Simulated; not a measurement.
# B4Lu2, PBE0: a self-consistent calculation at fixed positions

Program: an electronic-structure code (development build), plane waves with its own PAW datasets. The cell is strained, with displaced atoms. It was generated, and needn't be a real material.

## Input

Lengths are in Å, energies in eV and positions fractional. Keys for the starting density, mixing and convergence are left out.

```yaml
crystal:
  lattice:
    - [3.256128, -0.001208, -3.715158]
    - [-1.626153, 2.815839, 0.002589]
    - [3.254027, 0.004408, 3.713319]
  atoms:
    - { symbol: B, position: [0.419054, 0.658483, 0.907245] }
    - { symbol: B, position: [0.915835, 0.6199, 0.40612] }
    - { symbol: B, position: [0.065474, 0.35875, 0.593351] }
    - { symbol: B, position: [0.578283, 0.347289, 0.099432] }
    - { symbol: Lu, position: [0.993466, 0.016631, 0.996913] }
    - { symbol: Lu, position: [0.507253, 0.011996, 0.491604] }
kpoints:
  mp_grid: { grid: [2, 4, 2], shift: [0, 0, 0] }
magnetization:
  spin_polarized: false
scf:
  occupations: { method: fermi_dirac, width: 0.0636 }
hamiltonian:
  pseudopotentials: { kind: paw }
  xc: pbe0
basis:
  ecutwfc: 420
```

## Result

The hybrid ran on the mesh above. Its free energy and density were then corrected to a 4×6×4 mesh, by adding the change that a PBE run showed between the two meshes.

- Free energy: -30087.8830 eV per cell, -5014.6472 eV per atom (its zero depends on the PAW datasets)
- Valence electrons: 62
- k-points at the start of the run: 12
- Spin: not polarised

Electrons near each atom are the smooth valence density's integral over a sphere (radii in Å: B 1.15, Lu 1.40). The spheres may overlap, only waves up to 11 Å⁻¹ are summed, and the values aren't ionic charges.

| Atom | Electrons |
|---|---|
| B 1 | 2.99 |
| B 2 | 3.14 |
| B 3 | 3.08 |
| B 4 | 3.05 |
| Lu 5 | 23.19 |
| Lu 6 | 23.20 |

Long-wave Fourier components of the smooth valence density, as the integral over the cell of the density times exp(-iG·r), in electrons:

| h k l | d, Å | Re | Im |
|---|---|---|---|
| 0 0 1 | 4.492 | -0.02 | -0.77 |
| 1 0 0 | 4.491 | 0.06 | 2.01 |
| 1 0 -1 | 3.714 | 31.0 | -1.82 |
| 1 -1 0 | 2.981 | -0.73 | 1.99 |
| 0 1 -1 | 2.977 | 0.53 | 0.09 |
| 1 0 1 | 2.820 | 30.6 | 1.06 |
| 1 -1 1 | 2.817 | 30.8 | 4.09 |
| 0 1 0 | 2.817 | 29.8 | -3.08 |
| 1 0 -2 | 2.267 | 0.18 | 2.15 |
| 2 0 -1 | 2.267 | 0.09 | 2.77 |
| 0 0 2 | 2.246 | 29.0 | 1.98 |
| 1 -1 -1 | 2.246 | 30.1 | 1.47 |
| 2 -1 0 | 2.246 | 28.6 | 2.41 |
| 2 0 0 | 2.245 | 29.6 | 0.00 |

This state isn't known to be the ground state.
